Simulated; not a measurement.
# Sn2Tb2Tl2, a composed functional: a self-consistent calculation at fixed positions

Program: an electronic-structure code (development build), plane waves with its own PAW datasets. The cell is a known structure type with other elements put in, then strained and with its atoms displaced. It was generated, and needn't be a real material.

## Input

Lengths are in Å, energies in eV and positions fractional. Keys for the starting density, mixing and convergence are left out.

```yaml
crystal:
  lattice:
    - [4.64431, 0.008576, 0.082585]
    - [0.008576, 4.534688, -0.144025]
    - [0.156116, -0.272261, 8.925284]
  atoms:
    - { symbol: Sn, position: [0.246412, 0.222844, 0.248529] }
    - { symbol: Sn, position: [0.759007, 0.751145, 0.759224] }
    - { symbol: Tb, position: [0.243793, 0.236624, 0.650335] }
    - { symbol: Tb, position: [0.779658, 0.753215, 0.348845] }
    - { symbol: Tl, position: [0.764245, 0.229945, 0.988144] }
    - { symbol: Tl, position: [0.241038, 0.744878, 0.995801] }
kpoints:
  mp_grid: { grid: [4, 4, 2], shift: [0.0, 0.0, 0.5] }
magnetization:
  spin_polarized: false
scf:
  occupations: { method: gaussian, width: 0.1465 }
  lower_state_search: "off"
hamiltonian:
  pseudopotentials: { kind: paw }
  xc:
    exchange: { pbe: { weight: 1.0, kappa: 1.08, mu: 0.1451 } }
    correlation: { pbe: { weight: 1.0, beta: 0.0597 } }
basis:
  ecutwfc: 420
```

## Result

- Free energy: -54289.3166 eV per cell, -9048.2194 eV per atom (its zero depends on the PAW datasets)
- Energy extrapolated to zero smearing: -54288.8301 eV per cell
- Valence electrons: 92
- k-points at the start of the run: 16
- Spin: not polarised

Electrons near each atom are the smooth valence density's integral over a sphere (radii in Å: Sn 1.40, Tb 1.40, Tl 1.40). The spheres may overlap, only waves up to 11 Å⁻¹ are summed, and the values aren't ionic charges.

| Atom | Electrons |
|---|---|
| Sn 1 | 12.22 |
| Sn 2 | 12.26 |
| Tb 3 | 16.76 |
| Tb 4 | 16.76 |
| Tl 5 | 11.33 |
| Tl 6 | 11.32 |

Long-wave Fourier components of the smooth valence density, as its integral over the cell times exp(-iG·r), in electrons:

| h k l | d, Å | Re | Im |
|---|---|---|---|
| 0 0 1 | 8.908 | 4.11 | 1.12 |
| 1 0 0 | 4.642 | 5.65 | -0.30 |
| 0 1 0 | 4.528 | 4.33 | 0.27 |
| 0 0 2 | 4.454 | -11.7 | 2.90 |
| 1 0 1 | 4.178 | 1.33 | -0.63 |
| 0 1 -1 | 4.142 | -3.02 | 1.48 |
| 1 0 -1 | 4.058 | -2.36 | 1.90 |
| 0 1 1 | 3.939 | 2.94 | -0.25 |
| 0 1 -2 | 3.279 | 22.6 | 0.55 |
| 1 0 2 | 3.272 | -25.7 | 1.81 |
| 1 1 0 | 3.250 | -26.4 | 0.83 |
| 1 -1 0 | 3.233 | 26.7 | -2.86 |
| 1 0 -2 | 3.158 | 24.0 | -1.93 |
| 1 -1 1 | 3.109 | -29.6 | 2.25 |

This state isn't known to be the ground state.
